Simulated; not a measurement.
# InNdAg2, PBE: a self-consistent calculation at fixed positions

Program: an electronic-structure code (development build), plane waves with its own PAW datasets. The cell is a known structure type with other elements put in, at an estimated volume. It was generated, and needn't be a real material.

## Input

Lengths are in Å, energies in eV and positions fractional. Keys for the starting density, mixing and convergence are left out.

```yaml
crystal:
  lattice:
    - [0.0, 3.462632, 3.462632]
    - [3.462632, 0.0, 3.462632]
    - [3.462632, 3.462632, 0.0]
  atoms:
    - { symbol: In, position: [0.0, 0.0, 0.0] }
    - { symbol: Nd, position: [0.5, 0.5, 0.5] }
    - { symbol: Ag, position: [0.25, 0.25, 0.25] }
    - { symbol: Ag, position: [0.75, 0.75, 0.75] }
kpoints:
  mp_grid: { grid: [5, 5, 5], shift: [0.0, 0.0, 0.0] }
magnetization:
  spin_polarized: false
scf:
  occupations: { method: fermi_dirac }
  lower_state_search: "off"
hamiltonian:
  pseudopotentials: { kind: paw }
  xc: pbe
basis:
  ecutwfc: 420
```

## Result

- Free energy: -28109.4763 eV per cell, -7027.3691 eV per atom (its zero depends on the PAW datasets)
- Energy extrapolated to zero smearing: -28109.1736 eV per cell
- Valence electrons: 65
- k-points at the start of the run: 10
- Spin: not polarised

Electrons near each atom are the smooth valence density's integral over a sphere (radii in Å: In 1.40, Nd 1.40, Ag 1.40). The spheres may overlap, only waves up to 11 Å⁻¹ are summed, and the values aren't ionic charges.

| Atom | Electrons |
|---|---|
| In 1 | 11.52 |
| Nd 2 | 11.62 |
| Ag 3 | 18.18 |
| Ag 4 | 18.18 |

Long-wave Fourier components of the smooth valence density, as its integral over the cell times exp(-iG·r), in electrons:

| h k l | d, Å | Re | Im |
|---|---|---|---|
| 0 1 0 | 3.998 | 0.55 | 0.00 |
| 1 0 0 | 3.998 | 0.55 | 0.00 |
| 0 0 1 | 3.998 | 0.55 | 0.00 |
| 1 1 1 | 3.998 | 0.55 | 0.00 |
| 1 1 0 | 3.463 | -11.6 | 0.00 |
| 0 1 1 | 3.463 | -11.6 | 0.00 |
| 1 0 1 | 3.463 | -11.6 | 0.00 |
| 1 -1 0 | 2.449 | 32.1 | 0.00 |
| 0 1 -1 | 2.449 | 32.1 | 0.00 |
| 1 0 -1 | 2.449 | 32.1 | 0.00 |
| 1 2 1 | 2.449 | 32.1 | 0.00 |
| 2 1 1 | 2.449 | 32.1 | 0.00 |
| 1 1 2 | 2.449 | 32.1 | 0.00 |
| 0 2 1 | 2.088 | 1.50 | 0.00 |

This state isn't known to be the ground state.
